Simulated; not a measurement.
# Eu2Cl4, PBE +U: a self-consistent calculation at fixed positions

Program: an electronic-structure code (development build), plane waves with its own PAW datasets. The cell is a known structure type with other elements put in, at an estimated volume. It was generated, and needn't be a real material.

## Input

Lengths are in Å, energies in eV and positions fractional. Keys for the starting density, mixing and convergence are left out.

```yaml
crystal:
  lattice:
    - [3.51473592, 3.51473592, 0.0]
    - [-3.51473592, 3.51473592, 0.0]
    - [0.0, 0.0, 7.02947185]
  atoms:
    - { symbol: Eu, position: [0.0, 0.0, 0.0], spin: 7.0 }
    - { symbol: Eu, position: [0.5, 0.5, 0.5], spin: 7.0 }
    - { symbol: Cl, position: [0.5, 0.0, 0.25] }
    - { symbol: Cl, position: [0.0, 0.5, 0.75] }
    - { symbol: Cl, position: [0.5, 0.0, 0.75] }
    - { symbol: Cl, position: [0.0, 0.5, 0.25] }
kpoints:
  mp_grid: { grid: [4, 4, 3], shift: [0.5, 0.5, 0.0] }
magnetization:
  spin_polarized: true
scf:
  occupations: { method: fermi_dirac, width: 0.0587 }
hamiltonian:
  pseudopotentials: { kind: paw }
  xc: pbe
  hubbard:
    projectors: all-electron-ortho-atomic
    sites: [{ species: Eu, l: f, u_eff: 2.5 }]
basis:
  ecutwfc: 420
```

## Result

- Free energy: -21865.1766 eV per cell, -3644.1961 eV per atom (its zero depends on the PAW datasets)
- Energy extrapolated to zero smearing: -21865.1766 eV per cell
- Valence electrons: 62
- k-points at the start of the run: 6
- Spin: collinear
- Total spin moment of the cell: about 14.0 μB

Electrons near each atom are the smooth valence density's integral over a sphere (radii in Å: Eu 1.40, Cl 1.28). The spheres may overlap, only waves up to 11 Å⁻¹ are summed, and the values aren't ionic charges. The spin moments are the program's own, from other spheres that don't overlap.

| Atom | Electrons | Spin moment, μB |
|---|---|---|
| Eu 1 | 14.76 | 6.90 |
| Eu 2 | 14.76 | 6.90 |
| Cl 3 | 6.25 | -0.01 |
| Cl 4 | 6.25 | -0.01 |
| Cl 5 | 6.25 | -0.01 |
| Cl 6 | 6.25 | -0.01 |

Long-wave Fourier components of the smooth valence density, as the integral over the cell of the density times exp(-iG·r), in electrons:

| h k l | d, Å | Re | Im |
|---|---|---|---|
| 0 1 1 | 4.059 | 24.1 | 0.00 |
| 0 1 -1 | 4.059 | 24.1 | 0.00 |
| 1 0 1 | 4.059 | 24.1 | 0.00 |
| 1 0 -1 | 4.059 | 24.1 | 0.00 |
| 0 0 2 | 3.515 | 4.82 | 0.00 |
| 1 1 0 | 3.515 | 4.82 | 0.00 |
| 1 -1 0 | 3.515 | 4.82 | 0.00 |
| 1 1 2 | 2.485 | 26.6 | 0.00 |
| 1 1 -2 | 2.485 | 26.6 | 0.00 |
| 1 -1 2 | 2.485 | 26.6 | 0.00 |
| 1 -1 -2 | 2.485 | 26.6 | 0.00 |
| 0 2 0 | 2.485 | 26.6 | 0.00 |
| 2 0 0 | 2.485 | 26.6 | 0.00 |
| 0 1 3 | 2.119 | 13.3 | 0.00 |

This state isn't known to be the ground state.
